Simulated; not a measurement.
# O4K2F2S2, r2SCAN: a self-consistent calculation at fixed positions

Program: an electronic-structure code (development build), plane waves with its own PAW datasets. The cell is strained, with displaced atoms. It was generated, and needn't be a real material.

## Input

Lengths are in Å, energies in eV and positions fractional. Keys for the starting density, mixing and convergence are left out.

```yaml
crystal:
  lattice:
    - [7.058108, 0.12271, 0.104843]
    - [0.099814, 5.576009, 0.052043]
    - [-1.371278, 0.015772, 4.439491]
  atoms:
    - { symbol: O, position: [0.690191, 0.050464, 0.361715] }
    - { symbol: O, position: [0.329724, 0.540901, 0.684431] }
    - { symbol: O, position: [0.290916, 0.974591, 0.648663] }
    - { symbol: O, position: [0.668911, 0.464568, 0.310214] }
    - { symbol: K, position: [0.267855, 0.264189, 0.136815] }
    - { symbol: K, position: [0.714773, 0.765279, 0.838831] }
    - { symbol: F, position: [0.889949, 0.223547, 0.768634] }
    - { symbol: F, position: [0.122606, 0.749847, 0.224708] }
    - { symbol: S, position: [0.820332, 0.24578, 0.435241] }
    - { symbol: S, position: [0.17334, 0.725494, 0.56725] }
kpoints:
  mp_grid: { grid: [3, 3, 4], shift: [0.5, 0.0, 0.0] }
magnetization:
  spin_polarized: false
scf:
  occupations: { method: fermi_dirac }
  lower_state_search: "off"
hamiltonian:
  pseudopotentials: { kind: paw }
  xc: r2scan
basis:
  ecutwfc: 500
```

## Result

- Free energy: -8790.8738 eV per cell, -879.0874 eV per atom (its zero depends on the PAW datasets)
- Energy extrapolated to zero smearing: -8790.8738 eV per cell
- Valence electrons: 68
- k-points at the start of the run: 19
- Spin: not polarised

Electrons near each atom are the smooth valence density's integral over a sphere (radii in Å: O 0.95, K 1.40, F 0.96, S 1.32). The spheres may overlap, only waves up to 11 Å⁻¹ are summed, and the values aren't ionic charges.

| Atom | Electrons |
|---|---|
| O 1 | 6.01 |
| O 2 | 5.93 |
| O 3 | 5.73 |
| O 4 | 5.78 |
| K 5 | 7.82 |
| K 6 | 7.82 |
| F 7 | 6.94 |
| F 8 | 6.89 |
| S 9 | 8.73 |
| S 10 | 8.10 |

Long-wave Fourier components of the smooth valence density, as its integral over the cell times exp(-iG·r), in electrons:

| h k l | d, Å | Re | Im |
|---|---|---|---|
| 1 0 0 | 6.771 | 2.44 | -0.69 |
| 0 1 0 | 5.573 | 0.57 | -0.66 |
| 0 0 1 | 4.459 | -8.32 | 0.76 |
| 1 1 0 | 4.387 | 8.68 | 1.39 |
| 1 0 -1 | 4.324 | 0.02 | -1.39 |
| 1 -1 0 | 4.223 | -4.01 | 2.45 |
| 0 1 1 | 3.512 | -6.10 | 2.09 |
| 0 1 -1 | 3.452 | 2.35 | -2.02 |
| 1 1 -1 | 3.429 | -20.8 | 0.22 |
| 1 -1 -1 | 3.404 | 24.0 | -1.35 |
| 2 0 0 | 3.385 | -25.2 | -2.36 |
| 1 0 1 | 3.320 | 2.21 | -0.77 |
| 2 0 -1 | 3.158 | 21.0 | -0.07 |
| 2 1 0 | 2.945 | 12.2 | 0.23 |

This state isn't known to be the ground state.
